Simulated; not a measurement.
# Sr2Zn4, PBE: a self-consistent calculation at fixed positions

Program: an electronic-structure code (development build), plane waves with its own PAW datasets. The cell is strained, with displaced atoms. It was generated, and needn't be a real material.

## Input

Lengths are in Å, energies in eV and positions fractional. Keys for the starting density, mixing and convergence are left out.

```yaml
crystal:
  lattice:
    - [-2.353681, 3.850794, 3.864942]
    - [4.717187, 0.003877, 0.00214]
    - [2.360005, 3.852306, -3.862585]
  atoms:
    - { symbol: Sr, position: [0.309544, 0.059951, 0.209569] }
    - { symbol: Sr, position: [0.682886, 0.944376, 0.800224] }
    - { symbol: Zn, position: [0.277789, 0.334683, 0.598596] }
    - { symbol: Zn, position: [0.903263, 0.329317, 0.239387] }
    - { symbol: Zn, position: [0.722922, 0.645957, 0.401285] }
    - { symbol: Zn, position: [0.101007, 0.661888, 0.768507] }
kpoints:
  mp_grid: { grid: [4, 5, 4], shift: [0.5, 0.0, 0.5] }
magnetization:
  spin_polarized: false
scf:
  occupations: { method: gaussian, width: 0.0541 }
  lower_state_search: "off"
hamiltonian:
  pseudopotentials: { kind: paw }
  xc: pbe
basis:
  ecutwfc: 420
```

## Result

- Free energy: -20365.9362 eV per cell, -3394.3227 eV per atom (its zero depends on the PAW datasets)
- Energy extrapolated to zero smearing: -20365.9337 eV per cell
- Valence electrons: 68
- k-points at the start of the run: 40
- Spin: not polarised

Electrons near each atom are the smooth valence density's integral over a sphere (radii in Å: Sr 1.40, Zn 1.40). The spheres may overlap, only waves up to 11 Å⁻¹ are summed, and the values aren't ionic charges.

| Atom | Electrons |
|---|---|
| Sr 1 | 8.07 |
| Sr 2 | 8.07 |
| Zn 3 | 11.22 |
| Zn 4 | 11.18 |
| Zn 5 | 11.21 |
| Zn 6 | 11.17 |

Long-wave Fourier components of the smooth valence density, as its integral over the cell times exp(-iG·r), in electrons:

| h k l | d, Å | Re | Im |
|---|---|---|---|
| 1 0 0 | 5.458 | 7.85 | -0.37 |
| 0 0 1 | 5.455 | -11.2 | -0.19 |
| 0 1 0 | 4.028 | -9.07 | -1.10 |
| 0 1 1 | 4.026 | -0.43 | 1.11 |
| 1 -1 -1 | 4.025 | -7.70 | 1.59 |
| 1 -1 0 | 4.020 | -0.43 | -0.41 |
| 1 0 -1 | 3.865 | -8.63 | 0.42 |
| 1 0 1 | 3.852 | 14.3 | -0.42 |
| 1 1 0 | 2.789 | -15.8 | -0.72 |
| 0 1 -1 | 2.787 | 17.8 | 0.76 |
| 1 -1 -2 | 2.787 | 16.5 | 0.67 |
| 1 1 1 | 2.786 | -20.4 | 0.49 |
| 2 -1 -1 | 2.785 | -16.0 | 0.26 |
| 0 1 2 | 2.784 | -18.3 | -0.48 |

This state isn't known to be the ground state.
